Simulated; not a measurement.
# Se4Ag2In2, a composed functional: a self-consistent calculation at fixed positions

Program: an electronic-structure code (development build), plane waves with its own PAW datasets. The cell is disordered. It was generated, and needn't be a real material.

## Input

Lengths are in Å, energies in eV and positions fractional. Keys for the starting density, mixing and convergence are left out.

```yaml
crystal:
  lattice:
    - [6.348187, -0.421188, -0.152223]
    - [0.60205, 6.013206, 0.148212]
    - [0.111395, -0.169434, 5.76249]
  atoms:
    - { symbol: Se, position: [0.053445, 0.631257, 0.710519] }
    - { symbol: Se, position: [0.583184, 0.11693, 0.940488] }
    - { symbol: Se, position: [0.333721, 0.202709, 0.354199] }
    - { symbol: Se, position: [0.259331, 0.739751, 0.258352] }
    - { symbol: Ag, position: [0.532112, 0.557869, 0.660771] }
    - { symbol: Ag, position: [0.768041, 0.539032, 0.161415] }
    - { symbol: In, position: [0.063678, 0.090226, 0.933471] }
    - { symbol: In, position: [0.768473, 0.986384, 0.469059] }
kpoints:
  mp_grid: { grid: [3, 3, 3], shift: [0.0, 0.0, 0.5] }
magnetization:
  spin_polarized: false
scf:
  occupations: { method: fermi_dirac }
  lower_state_search: "off"
hamiltonian:
  pseudopotentials: { kind: paw }
  xc: { exchange: r2scan, correlation: pbe }
basis:
  ecutwfc: 500
```

## Result

- Free energy: -48337.8863 eV per cell, -6042.2358 eV per atom (its zero depends on the PAW datasets)
- Energy extrapolated to zero smearing: -48337.7863 eV per cell
- Valence electrons: 128
- k-points at the start of the run: 14
- Spin: not polarised

Electrons near each atom are the smooth valence density's integral over a sphere (radii in Å: Se 1.40, Ag 1.40, In 1.40). The spheres may overlap, only waves up to 11 Å⁻¹ are summed, and the values aren't ionic charges.

| Atom | Electrons |
|---|---|
| Se 1 | 14.77 |
| Se 2 | 14.81 |
| Se 3 | 14.74 |
| Se 4 | 14.70 |
| Ag 5 | 17.78 |
| Ag 6 | 17.76 |
| In 7 | 11.19 |
| In 8 | 11.22 |

Long-wave Fourier components of the smooth valence density, as the integral over the cell of the density times exp(-iG·r), in electrons:

| h k l | d, Å | Re | Im |
|---|---|---|---|
| 1 0 0 | 6.361 | -10.3 | 2.61 |
| 0 1 0 | 6.042 | -7.89 | 6.71 |
| 0 0 1 | 5.766 | -0.41 | -4.13 |
| 1 1 0 | 4.454 | 4.45 | 6.67 |
| 1 -1 0 | 4.310 | 0.15 | -18.6 |
| 1 0 -1 | 4.277 | 12.7 | 5.38 |
| 1 0 1 | 4.266 | -0.15 | 11.3 |
| 0 1 -1 | 4.177 | 8.76 | -4.62 |
| 0 1 1 | 4.166 | 4.45 | -15.1 |
| 1 1 -1 | 3.532 | 12.4 | -18.8 |
| 1 1 1 | 3.518 | -13.3 | -3.93 |
| 1 -1 1 | 3.453 | -24.5 | -6.91 |
| 1 -1 -1 | 3.452 | -1.34 | -14.9 |
| 2 0 0 | 3.180 | -5.17 | -11.8 |

This state isn't known to be the ground state.
